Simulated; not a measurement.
# SBPH2, r2SCAN: a self-consistent calculation at fixed positions

Program: an electronic-structure code (development build), plane waves with its own PAW datasets. The system is an isolated atom, molecule or cluster in a periodic box.

## Input

Lengths are in Å, energies in eV and positions fractional. Keys for the starting density, mixing and convergence are left out.

```yaml
crystal:
  lattice:
    - [15.040983, 0.0, 0.0]
    - [0.0, 14.744018, 0.0]
    - [0.0, 0.0, 12.807017]
  atoms:
    - { symbol: S, position: [0.384453788, 0.392197228, 0.4553883] }
    - { symbol: B, position: [0.457483638, 0.478159915, 0.454442243] }
    - { symbol: P, position: [0.534720417, 0.576369581, 0.451515193] }
    - { symbol: H, position: [0.615546212, 0.530080553, 0.475003843] }
    - { symbol: H, position: [0.520904076, 0.607802772, 0.548484807] }
kpoints:
  mp_grid: { grid: [1, 1, 1], shift: [0.0, 0.0, 0.0] }
magnetization:
  spin_polarized: false
scf:
  occupations: { method: fixed }
  lower_state_search: "off"
hamiltonian:
  pseudopotentials: { kind: paw }
  xc: r2scan
basis:
  ecutwfc: 500
```

## Result

- Free energy: -1852.8058 eV per cell, -370.5612 eV per atom (its zero depends on the PAW datasets)
- Valence electrons: 16
- k-points at the start of the run: 1
- Spin: not polarised

Electrons near each atom are the smooth valence density's integral over a sphere (radii in Å: S 1.32, B 1.15, P 1.39, H 0.66). The spheres may overlap, only waves up to 11 Å⁻¹ are summed, and the values aren't ionic charges.

| Atom | Electrons |
|---|---|
| S 1 | 5.43 |
| B 2 | 3.02 |
| P 3 | 5.15 |
| H 4 | 0.72 |
| H 5 | 0.79 |

Long-wave Fourier components of the smooth valence density, as its integral over the cell times exp(-iG·r), in electrons:

| h k l | d, Å | Re | Im |
|---|---|---|---|
| 1 0 0 | 15.041 | -13.5 | -2.92 |
| 0 1 0 | 14.744 | -13.3 | -1.14 |
| 0 0 1 | 12.807 | -14.6 | -3.72 |
| 1 1 0 | 10.529 | 8.19 | 2.41 |
| 1 -1 0 | 10.529 | 14.5 | 1.84 |
| 1 0 1 | 9.751 | 11.4 | 5.74 |
| 1 0 -1 | 9.751 | 13.2 | -0.44 |
| 0 1 1 | 9.669 | 11.6 | 4.16 |
| 0 1 -1 | 9.669 | 12.7 | -2.05 |
| 1 1 1 | 8.133 | -6.49 | -4.02 |
| 1 1 -1 | 8.133 | -8.48 | -0.39 |
| 1 -1 1 | 8.133 | -12.9 | -5.03 |
| 1 -1 -1 | 8.133 | -13.5 | 1.75 |
| 2 0 0 | 7.521 | 7.69 | 3.71 |

This state isn't known to be the ground state.
